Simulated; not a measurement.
# Sr8Mg16, a composed functional: a self-consistent calculation at fixed positions

Program: an electronic-structure code (development build), plane waves with its own PAW datasets. The cell is a slab in vacuum. It was generated, and needn't be a real material.

## Input

Lengths are in Å, energies in eV and positions fractional. Keys for the starting density, mixing and convergence are left out.

```yaml
crystal:
  lattice:
    - [10.374713, 0.0, 0.0]
    - [0.046406, -6.464754, 0.0]
    - [0.0, 0.0, 19.616503]
  atoms:
    - { symbol: Sr, position: [0.064937, 0.630066, 0.036046] }
    - { symbol: Sr, position: [0.032638, 0.123318, 0.317401] }
    - { symbol: Sr, position: [0.580944, 0.119403, 0.126069] }
    - { symbol: Sr, position: [0.542901, 0.614193, 0.400417] }
    - { symbol: Sr, position: [0.421389, 0.604587, 0.030977] }
    - { symbol: Sr, position: [0.460277, 0.104201, 0.307177] }
    - { symbol: Sr, position: [0.945985, 0.148198, 0.122762] }
    - { symbol: Sr, position: [0.936557, 0.625046, 0.417335] }
    - { symbol: Mg, position: [0.988054, 0.569466, 0.207626] }
    - { symbol: Mg, position: [0.016176, 0.142841, 0.498038] }
    - { symbol: Mg, position: [0.511095, 0.595763, 0.208305] }
    - { symbol: Mg, position: [0.48117, 0.083083, 0.504565] }
    - { symbol: Mg, position: [0.245917, 0.328096, 0.172464] }
    - { symbol: Mg, position: [0.260279, 0.855714, 0.450549] }
    - { symbol: Mg, position: [0.757121, 0.384896, 0.270552] }
    - { symbol: Mg, position: [0.737915, 0.852737, 0.557899] }
    - { symbol: Mg, position: [0.247438, 0.131276, 0.039061] }
    - { symbol: Mg, position: [0.246999, 0.624789, 0.311792] }
    - { symbol: Mg, position: [0.734691, 0.903445, 0.253563] }
    - { symbol: Mg, position: [0.745788, 0.356458, 0.537533] }
    - { symbol: Mg, position: [0.240968, 0.915595, 0.174167] }
    - { symbol: Mg, position: [0.262927, 0.37023, 0.445309] }
    - { symbol: Mg, position: [0.729989, 0.616306, 0.108136] }
    - { symbol: Mg, position: [0.735216, 0.114174, 0.39771] }
kpoints:
  mp_grid: { grid: [2, 3, 1], shift: [0.5, 0.5, 0.0] }
magnetization:
  spin_polarized: false
scf:
  occupations: { method: cold, width: 0.0435 }
  lower_state_search: "off"
hamiltonian:
  pseudopotentials: { kind: paw }
  xc: { exchange: b88, correlation: pbe }
basis:
  ecutwfc: 420
```

## Result

- Free energy: -59271.7319 eV per cell, -2469.6555 eV per atom (its zero depends on the PAW datasets)
- Energy extrapolated to zero smearing: -59271.7320 eV per cell
- Valence electrons: 240
- k-points at the start of the run: 3
- Spin: not polarised

Electrons near each atom are the smooth valence density's integral over a sphere (radii in Å: Sr 1.40, Mg 1.40). The spheres may overlap, only waves up to 11 Å⁻¹ are summed, and the values aren't ionic charges.

| Atom | Electrons |
|---|---|
| Sr 1 | 7.99 |
| Sr 2 | 8.02 |
| Sr 3 | 8.02 |
| Sr 4 | 8.01 |
| Sr 5 | 7.98 |
| Sr 6 | 8.03 |
| Sr 7 | 8.03 |
| Sr 8 | 7.99 |
| Mg 9 | 8.85 |
| Mg 10 | 8.77 |
| Mg 11 | 8.84 |
| Mg 12 | 8.78 |
| Mg 13 | 8.90 |
| Mg 14 | 8.83 |
| Mg 15 | 8.88 |
| Mg 16 | 8.71 |
| Mg 17 | 8.83 |
| Mg 18 | 8.81 |
| Mg 19 | 8.87 |
| Mg 20 | 8.76 |
| Mg 21 | 8.87 |
| Mg 22 | 8.82 |
| Mg 23 | 8.81 |
| Mg 24 | 8.85 |

Long-wave Fourier components of the smooth valence density, as its integral over the cell times exp(-iG·r), in electrons:

| h k l | d, Å | Re | Im |
|---|---|---|---|
| 0 0 1 | 19.616 | -29.8 | -127 |
| 1 0 0 | 10.374 | -3.15 | 0.49 |
| 0 0 2 | 9.808 | 21.0 | -16.4 |
| 1 0 1 | 9.171 | -2.23 | -18.5 |
| 1 0 -1 | 9.171 | 7.37 | -20.7 |
| 1 0 2 | 7.127 | 8.21 | -10.0 |
| 1 0 -2 | 7.127 | -7.60 | -7.77 |
| 0 0 3 | 6.539 | -33.2 | -18.4 |
| 0 1 0 | 6.465 | 0.23 | -7.29 |
| 0 1 1 | 6.140 | -16.5 | 16.9 |
| 0 1 -1 | 6.140 | -13.9 | 2.52 |
| 1 0 3 | 5.532 | -24.3 | -8.46 |
| 1 0 -3 | 5.532 | 22.3 | -4.18 |
| 1 1 0 | 5.504 | -4.37 | -7.48 |

This state isn't known to be the ground state.
